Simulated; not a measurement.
# TbTaBa2O6, r2SCAN: a self-consistent calculation at fixed positions

Program: an electronic-structure code (development build), plane waves with its own PAW datasets. The cell is a known structure type with other elements put in, at an estimated volume. It was generated, and needn't be a real material.

## Input

Lengths are in Å, energies in eV and positions fractional. Keys for the starting density, mixing and convergence are left out.

```yaml
crystal:
  lattice:
    - [0.0, 4.31317435, 4.31317435]
    - [4.31317435, 0.0, 4.31317435]
    - [4.31317435, 4.31317435, 0.0]
  atoms:
    - { symbol: Tb, position: [0.0, 0.0, 0.0], spin: 6.0 }
    - { symbol: Ta, position: [0.5, 0.5, 0.5] }
    - { symbol: Ba, position: [0.25, 0.25, 0.25] }
    - { symbol: Ba, position: [0.75, 0.75, 0.75] }
    - { symbol: O, position: [0.730688564, 0.269311436, 0.269311436] }
    - { symbol: O, position: [0.269311436, 0.730688564, 0.730688564] }
    - { symbol: O, position: [0.269311436, 0.730688564, 0.269311436] }
    - { symbol: O, position: [0.730688564, 0.269311436, 0.730688564] }
    - { symbol: O, position: [0.269311436, 0.269311436, 0.730688564] }
    - { symbol: O, position: [0.730688564, 0.730688564, 0.269311436] }
kpoints:
  mp_grid: { grid: [4, 4, 4], shift: [0.0, 0.0, 0.0] }
magnetization:
  spin_polarized: true
scf:
  occupations: { method: fermi_dirac }
hamiltonian:
  pseudopotentials: { kind: paw }
  xc: r2scan
basis:
  ecutwfc: 500
```

## Result

- Free energy: -35260.3739 eV per cell, -3526.0374 eV per atom (its zero depends on the PAW datasets)
- Energy extrapolated to zero smearing: -35260.3732 eV per cell
- Valence electrons: 88
- k-points at the start of the run: 8
- Spin: collinear
- Total spin moment of the cell: about 6.0 μB

Electrons near each atom are the smooth valence density's integral over a sphere (radii in Å: Tb 1.40, Ta 1.40, Ba 1.40, O 0.95). The spheres may overlap, only waves up to 11 Å⁻¹ are summed, and the values aren't ionic charges. The spin moments are the program's own, from other spheres that don't overlap.

| Atom | Electrons | Spin moment, μB |
|---|---|---|
| Tb 1 | 16.80 | 5.89 |
| Ta 2 | 11.85 | 0.00 |
| Ba 3 | 7.31 | 0.00 |
| Ba 4 | 7.31 | 0.00 |
| O 5 | 5.74 | 0.00 |
| O 6 | 5.74 | 0.00 |
| O 7 | 5.74 | 0.00 |
| O 8 | 5.74 | 0.00 |
| O 9 | 5.74 | 0.00 |
| O 10 | 5.74 | 0.00 |

Long-wave Fourier components of the smooth valence density, as its integral over the cell times exp(-iG·r), in electrons:

| h k l | d, Å | Re | Im |
|---|---|---|---|
| 0 0 1 | 4.980 | 1.60 | 0.00 |
| 0 1 0 | 4.980 | 1.60 | 0.00 |
| 1 0 0 | 4.980 | 1.60 | 0.00 |
| 1 1 1 | 4.980 | 1.60 | 0.00 |
| 0 1 1 | 4.313 | 23.0 | 0.00 |
| 1 0 1 | 4.313 | 23.0 | 0.00 |
| 1 1 0 | 4.313 | 23.0 | 0.00 |
| 0 1 -1 | 3.050 | 16.5 | 0.00 |
| 1 0 -1 | 3.050 | 16.5 | 0.00 |
| 1 1 2 | 3.050 | 16.5 | 0.00 |
| 1 -1 0 | 3.050 | 16.5 | 0.00 |
| 1 2 1 | 3.050 | 16.5 | 0.00 |
| 2 1 1 | 3.050 | 16.5 | 0.00 |
| 0 1 2 | 2.601 | 5.83 | 0.00 |

This state isn't known to be the ground state. An open f shell has many self-consistent states, and a run often ends in a higher one.
